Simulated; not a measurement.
# Na8Sb8, revPBE: a self-consistent calculation at fixed positions

Program: an electronic-structure code (development build), plane waves with its own PAW datasets. The cell is a slab in vacuum. It was generated, and needn't be a real material.

## Input

Lengths are in Å, energies in eV and positions fractional. Keys for the starting density, mixing and convergence are left out.

```yaml
crystal:
  lattice:
    - [6.712528, 0.0, 0.0]
    - [0.866108, -11.162282, 0.0]
    - [0.0, 0.0, 22.21138283]
  atoms:
    - { symbol: Na, position: [0.852686, 0.330857, 0.61500803] }
    - { symbol: Na, position: [0.612079, 0.173313, 0.47883718] }
    - { symbol: Na, position: [0.098162, 0.681082, 0.39098245] }
    - { symbol: Na, position: [0.396123, 0.820218, 0.53805652] }
    - { symbol: Na, position: [0.157289, 0.03482, 0.40524016] }
    - { symbol: Na, position: [0.309609, 0.46134, 0.55113238] }
    - { symbol: Na, position: [0.813656, 0.961884, 0.59350754] }
    - { symbol: Na, position: [0.667059, 0.553495, 0.448297] }
    - { symbol: Sb, position: [0.987808, 0.303748, 0.47364961] }
    - { symbol: Sb, position: [0.484318, 0.212106, 0.61731334] }
    - { symbol: Sb, position: [0.989513, 0.71363, 0.53315395] }
    - { symbol: Sb, position: [0.495456, 0.790367, 0.38268666] }
    - { symbol: Sb, position: [0.175501, 0.121551, 0.54715015] }
    - { symbol: Sb, position: [0.312449, 0.404988, 0.40578983] }
    - { symbol: Sb, position: [0.808368, 0.900648, 0.45754931] }
    - { symbol: Sb, position: [0.666012, 0.623967, 0.59570557] }
kpoints:
  mp_grid: { grid: [3, 2, 1], shift: [0.0, 0.0, 0.0] }
magnetization:
  spin_polarized: false
scf:
  occupations: { method: fermi_dirac, width: 0.0174 }
  lower_state_search: "off"
hamiltonian:
  pseudopotentials: { kind: paw }
  xc: revpbe
efield:
  axis: 3
  dipole_correction: true
  amplitude: 0.251
basis:
  ecutwfc: 420
```

## Result

- Free energy: -63834.0683 eV per cell, -3989.6293 eV per atom (its zero depends on the PAW datasets)
- Energy extrapolated to zero smearing: -63834.0603 eV per cell
- Valence electrons: 192
- k-points at the start of the run: 4
- Spin: not polarised

Electrons near each atom are the smooth valence density's integral over a sphere (radii in Å: Na 1.40, Sb 1.40). The spheres may overlap, only waves up to 11 Å⁻¹ are summed, and the values aren't ionic charges.

| Atom | Electrons |
|---|---|
| Na 1 | 8.21 |
| Na 2 | 8.23 |
| Na 3 | 8.21 |
| Na 4 | 8.23 |
| Na 5 | 8.18 |
| Na 6 | 8.21 |
| Na 7 | 8.20 |
| Na 8 | 8.22 |
| Sb 9 | 13.07 |
| Sb 10 | 13.06 |
| Sb 11 | 13.08 |
| Sb 12 | 13.00 |
| Sb 13 | 13.07 |
| Sb 14 | 12.99 |
| Sb 15 | 13.06 |
| Sb 16 | 13.04 |

Long-wave Fourier components of the smooth valence density, as its integral over the cell times exp(-iG·r), in electrons:

| h k l | d, Å | Re | Im |
|---|---|---|---|
| 0 0 1 | 22.211 | -167 | 2.07 |
| 0 1 0 | 11.162 | -1.04 | 2.33 |
| 0 0 2 | 11.106 | 104 | -3.51 |
| 0 1 1 | 9.974 | 14.9 | -1.30 |
| 0 1 -1 | 9.974 | -14.8 | -2.33 |
| 0 1 2 | 7.873 | -16.3 | -0.77 |
| 0 1 -2 | 7.873 | 21.4 | 1.53 |
| 0 0 3 | 7.404 | -30.4 | 3.92 |
| 1 0 0 | 6.692 | -2.06 | 2.28 |
| 1 0 1 | 6.408 | -17.3 | -4.22 |
| 1 0 -1 | 6.408 | 12.0 | -0.37 |
| 0 1 3 | 6.170 | 2.97 | 3.49 |
| 0 1 -3 | 6.170 | -14.0 | -0.18 |
| 1 1 0 | 5.946 | -12.1 | 0.80 |

This state isn't known to be the ground state.
